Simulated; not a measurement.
# Zr2Sb4Ba2, a composed functional: a self-consistent calculation at fixed positions

Program: an electronic-structure code (development build), plane waves with its own PAW datasets. The cell is a known structure type with other elements put in, then strained and with its atoms displaced. It was generated, and needn't be a real material.

## Input

Lengths are in Å, energies in eV and positions fractional. Keys for the starting density, mixing and convergence are left out.

```yaml
crystal:
  lattice:
    - [0.01943, 4.718741, 0.02738]
    - [4.638794, 0.01943, -0.108578]
    - [2.620809, 2.295527, -12.737848]
  atoms:
    - { symbol: Zr, position: [0.752439, 0.27105, 0.499402] }
    - { symbol: Zr, position: [0.264762, 0.754075, 0.498718] }
    - { symbol: Sb, position: [0.503171, 0.999853, 0.002492] }
    - { symbol: Sb, position: [0.996761, 0.508021, 0.996295] }
    - { symbol: Sb, position: [0.31814, 0.306809, 0.372641] }
    - { symbol: Sb, position: [0.718979, 0.677501, 0.627598] }
    - { symbol: Ba, position: [0.100297, 0.106993, 0.775063] }
    - { symbol: Ba, position: [0.900373, 0.891252, 0.23007] }
kpoints:
  mp_grid: { grid: [4, 4, 2], shift: [0.0, 0.5, 0.0] }
magnetization:
  spin_polarized: false
scf:
  occupations: { method: fermi_dirac }
  lower_state_search: "off"
hamiltonian:
  pseudopotentials: { kind: paw }
  xc:
    exchange: { pbe: { weight: 1.0, kappa: 0.781, mu: 0.1062 } }
    correlation: { pbe: { weight: 1.0, beta: 0.09 } }
basis:
  ecutwfc: 420
```

## Result

- Free energy: -45354.6684 eV per cell, -5669.3335 eV per atom (its zero depends on the PAW datasets)
- Energy extrapolated to zero smearing: -45354.5724 eV per cell
- Valence electrons: 104
- k-points at the start of the run: 16
- Spin: not polarised

Electrons near each atom are the smooth valence density's integral over a sphere (radii in Å: Zr 1.40, Sb 1.40, Ba 1.40). The spheres may overlap, only waves up to 11 Å⁻¹ are summed, and the values aren't ionic charges.

| Atom | Electrons |
|---|---|
| Zr 1 | 10.05 |
| Zr 2 | 10.07 |
| Sb 3 | 12.93 |
| Sb 4 | 12.94 |
| Sb 5 | 13.33 |
| Sb 6 | 13.31 |
| Ba 7 | 7.33 |
| Ba 8 | 7.33 |

Long-wave Fourier components of the smooth valence density, as its integral over the cell times exp(-iG·r), in electrons:

| h k l | d, Å | Re | Im |
|---|---|---|---|
| 0 0 1 | 12.686 | -11.5 | -0.05 |
| 0 0 2 | 6.343 | 31.0 | 0.90 |
| 1 0 0 | 4.649 | 1.91 | 1.32 |
| 1 0 1 | 4.629 | -2.02 | 2.05 |
| 0 1 1 | 4.597 | 0.68 | -0.46 |
| 0 1 0 | 4.522 | -0.93 | 0.28 |
| 0 0 3 | 4.229 | 17.9 | 0.14 |
| 0 1 2 | 4.146 | 13.5 | 0.91 |
| 1 0 -1 | 4.141 | 15.4 | -2.42 |
| 1 0 2 | 4.100 | 14.0 | -0.94 |
| 0 1 -1 | 3.987 | 15.8 | 1.82 |
| 0 1 3 | 3.504 | -25.1 | -1.24 |
| 1 0 -2 | 3.476 | -27.2 | 1.57 |
| 1 0 3 | 3.435 | -23.8 | 3.93 |

This state isn't known to be the ground state.
